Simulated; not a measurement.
# Pb2Fe2O6, r2SCAN with spin-orbit coupling: a self-consistent calculation at fixed positions

Program: an electronic-structure code (development build), plane waves with its own PAW datasets. The cell is a known structure type with other elements put in, at an estimated volume. It was generated, and needn't be a real material.

## Input

Lengths are in Å, energies in eV and positions fractional. Keys for the starting density, mixing and convergence are left out.

```yaml
crystal:
  lattice:
    - [5.552216, 0.0, 0.0]
    - [-2.776108, 4.80836, 0.0]
    - [0.0, -3.20557, 4.601064]
  atoms:
    - { symbol: Pb, position: [0.0, 0.0, 0.0] }
    - { symbol: Pb, position: [0.5, 0.0, 0.5] }
    - { symbol: Fe, position: [0.22021, 0.44042, 0.66063] }
    - { symbol: Fe, position: [0.72021, 0.44042, 0.16063] }
    - { symbol: O, position: [0.39873, 0.92176, 0.85549] }
    - { symbol: O, position: [0.93373, 0.33246, 0.85549] }
    - { symbol: O, position: [0.52303, 0.45676, 0.85549] }
    - { symbol: O, position: [0.43373, 0.45676, 0.35549] }
    - { symbol: O, position: [0.02303, 0.92176, 0.35549] }
    - { symbol: O, position: [0.89873, 0.33246, 0.35549] }
kpoints:
  mp_grid: { grid: [4, 5, 4], shift: [0.5, 0.5, 0.0] }
magnetization:
  noncollinear: true
  spin_orbit: true
scf:
  occupations: { method: fermi_dirac }
hamiltonian:
  pseudopotentials: { kind: paw_fr }
  xc: r2scan
basis:
  ecutwfc: 500
```

## Result

- Free energy: -36149.2840 eV per cell, -3614.9284 eV per atom (its zero depends on the PAW datasets)
- Energy extrapolated to zero smearing: -36149.1649 eV per cell
- Valence electrons: 96
- k-points at the start of the run: 40
- Spin: spinor wavefunctions, with every site's spin moment under 0.01 μB

Electrons near each atom are the smooth valence density's integral over a sphere (radii in Å: Pb 1.40, Fe 1.40, O 0.95). The spheres may overlap, only waves up to 11 Å⁻¹ are summed, and the values aren't ionic charges.

| Atom | Electrons |
|---|---|
| Pb 1 | 11.95 |
| Pb 2 | 11.95 |
| Fe 3 | 16.08 |
| Fe 4 | 16.08 |
| O 5 | 5.63 |
| O 6 | 5.63 |
| O 7 | 5.63 |
| O 8 | 5.63 |
| O 9 | 5.63 |
| O 10 | 5.63 |

Long-wave Fourier components of the smooth valence density, as its integral over the cell times exp(-iG·r), in electrons:

| h k l | d, Å | Re | Im |
|---|---|---|---|
| 0 1 0 | 3.945 | -11.0 | -16.0 |
| 1 0 -1 | 3.945 | -11.0 | 16.0 |
| 1 -1 1 | 3.945 | -11.0 | -16.0 |
| 0 1 -2 | 2.804 | 25.5 | -8.69 |
| 1 0 1 | 2.804 | 25.5 | 8.69 |
| 1 -1 -1 | 2.804 | 25.5 | -8.69 |
| 1 1 -1 | 2.776 | 25.9 | 0.00 |
| 1 -2 1 | 2.776 | 25.9 | 0.00 |
| 2 -1 0 | 2.776 | 25.9 | 0.00 |
| 1 1 0 | 2.377 | 8.53 | -6.59 |
| 1 -2 0 | 2.377 | -8.53 | -6.59 |
| 1 1 -2 | 2.377 | -8.53 | -6.59 |
| 1 -2 2 | 2.377 | 8.53 | -6.59 |
| 2 -1 1 | 2.377 | -8.53 | 6.59 |

A later search on this cell and these settings reached a lower state, so the state above isn't the ground state.
